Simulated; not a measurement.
# S2Pr2, r2SCAN +U: a self-consistent calculation at fixed positions

Program: an electronic-structure code (development build), plane waves with its own PAW datasets. The cell is a known structure type with other elements put in, at an estimated volume. It was generated, and needn't be a real material.

## Input

Lengths are in Å, energies in eV and positions fractional. Keys for the starting density, mixing and convergence are left out.

```yaml
crystal:
  lattice:
    - [0.0, 2.79992, 2.79992]
    - [5.59984, 0.0, 5.59984]
    - [2.79992, 2.79992, 0.0]
  atoms:
    - { symbol: S, position: [0.5, 0.25, 0.5] }
    - { symbol: S, position: [0.5, 0.75, 0.5] }
    - { symbol: Pr, position: [0.0, 0.0, 0.0], spin: 2.0 }
    - { symbol: Pr, position: [0.0, 0.5, 0.0], spin: -2.0 }
kpoints:
  mp_grid: { grid: [6, 3, 6], shift: [0.0, 0.5, 0.0] }
magnetization:
  spin_polarized: true
scf:
  occupations: { method: fermi_dirac, width: 0.0407 }
hamiltonian:
  pseudopotentials: { kind: paw }
  xc: r2scan
  hubbard:
    projectors: all-electron-ortho-atomic
    sites: [{ species: Pr, l: f, u_eff: 5.86 }]
basis:
  ecutwfc: 500
```

## Result

- Free energy: -15717.1871 eV per cell, -3929.2968 eV per atom (its zero depends on the PAW datasets)
- Energy extrapolated to zero smearing: -15717.1812 eV per cell
- Valence electrons: 38
- k-points at the start of the run: 56 (the crystal's symmetry wasn't imposed)
- Spin: collinear
- Total spin moment of the cell: about 0.0 μB

Electrons near each atom are the smooth valence density's integral over a sphere (radii in Å: S 1.32, Pr 1.40). The spheres may overlap, only waves up to 11 Å⁻¹ are summed, and the values aren't ionic charges. The spin moments are the program's own, from other spheres that don't overlap.

| Atom | Electrons | Spin moment, μB |
|---|---|---|
| S 1 | 5.60 | 0.00 |
| S 2 | 5.60 | 0.00 |
| Pr 3 | 10.50 | 2.01 |
| Pr 4 | 10.50 | -2.01 |

Long-wave Fourier components of the smooth valence density, as its integral over the cell times exp(-iG·r), in electrons:

| h k l | d, Å | Re | Im |
|---|---|---|---|
| 0 0 1 | 3.233 | 6.31 | 0.00 |
| 0 2 0 | 3.233 | 6.30 | 0.00 |
| 1 0 0 | 3.233 | 6.31 | 0.00 |
| 1 2 1 | 3.233 | 6.30 | 0.00 |
| 0 2 1 | 2.800 | 14.8 | 0.00 |
| 1 0 1 | 2.800 | 14.8 | 0.00 |
| 1 2 0 | 2.800 | 14.8 | 0.00 |
| 1 4 1 | 1.980 | 6.18 | 0.00 |
| 2 2 1 | 1.980 | 6.10 | 0.00 |
| 0 2 -1 | 1.980 | 6.09 | 0.00 |
| 1 0 -1 | 1.980 | 6.27 | 0.00 |
| 1 2 2 | 1.980 | 6.10 | 0.00 |
| 1 -2 0 | 1.980 | 6.10 | 0.00 |
| 0 2 2 | 1.688 | 2.13 | 0.00 |

This state isn't known to be the ground state. An open f shell has many self-consistent states, and a run often ends in a higher one.
